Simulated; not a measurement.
# Pb2Se2, a composed functional: a self-consistent calculation at fixed positions

Program: an electronic-structure code (development build), plane waves with its own PAW datasets. The cell is strained, with displaced atoms. It was generated, and needn't be a real material.

## Input

Lengths are in Å, energies in eV and positions fractional. Keys for the starting density, mixing and convergence are left out.

```yaml
crystal:
  lattice:
    - [-2.709563, 6.18855, 3.088059]
    - [3.061012, 0.103567, 3.232374]
    - [3.034054, 3.191258, 0.130525]
  atoms:
    - { symbol: Pb, position: [0.996752, 0.005169, 0.00493] }
    - { symbol: Pb, position: [0.500365, 0.505134, 0.991844] }
    - { symbol: Se, position: [0.256143, 0.759179, 0.508536] }
    - { symbol: Se, position: [0.751476, 0.250654, 0.505913] }
kpoints:
  mp_grid: { grid: [3, 5, 5], shift: [0.5, 0.5, 0.0] }
magnetization:
  spin_polarized: false
scf:
  occupations: { method: fermi_dirac }
  lower_state_search: "off"
hamiltonian:
  pseudopotentials: { kind: paw }
  xc:
    exchange: { pbe: { weight: 1.0, kappa: 1.049, mu: 0.2006 } }
    correlation: lda
basis:
  ecutwfc: 420
```

## Result

- Free energy: -34956.6456 eV per cell, -8739.1614 eV per atom (its zero depends on the PAW datasets)
- Energy extrapolated to zero smearing: -34956.6440 eV per cell
- Valence electrons: 60
- k-points at the start of the run: 38
- Spin: not polarised

Electrons near each atom are the smooth valence density's integral over a sphere (radii in Å: Pb 1.40, Se 1.40). The spheres may overlap, only waves up to 11 Å⁻¹ are summed, and the values aren't ionic charges.

| Atom | Electrons |
|---|---|
| Pb 1 | 11.89 |
| Pb 2 | 11.90 |
| Se 3 | 15.04 |
| Se 4 | 15.05 |

Long-wave Fourier components of the smooth valence density, as its integral over the cell times exp(-iG·r), in electrons:

| h k l | d, Å | Re | Im |
|---|---|---|---|
| 1 0 0 | 6.843 | -0.44 | 0.28 |
| 0 1 0 | 3.785 | 0.67 | -0.02 |
| 1 0 1 | 3.749 | 0.58 | -0.57 |
| 0 1 1 | 3.713 | -0.89 | -0.66 |
| 1 1 1 | 3.700 | -6.66 | 2.23 |
| 1 -1 0 | 3.537 | -6.83 | 0.55 |
| 0 0 1 | 3.495 | -6.80 | 1.26 |
| 2 0 0 | 3.422 | -6.78 | 1.44 |
| 1 1 0 | 3.125 | 38.0 | -1.60 |
| 2 0 1 | 3.114 | 37.8 | -1.67 |
| 1 -1 -1 | 2.952 | 36.3 | 1.60 |
| 2 1 1 | 2.933 | 1.37 | -0.44 |
| 2 -1 0 | 2.744 | 0.03 | 0.31 |
| 1 0 -1 | 2.719 | 0.13 | 0.71 |

This state isn't known to be the ground state.
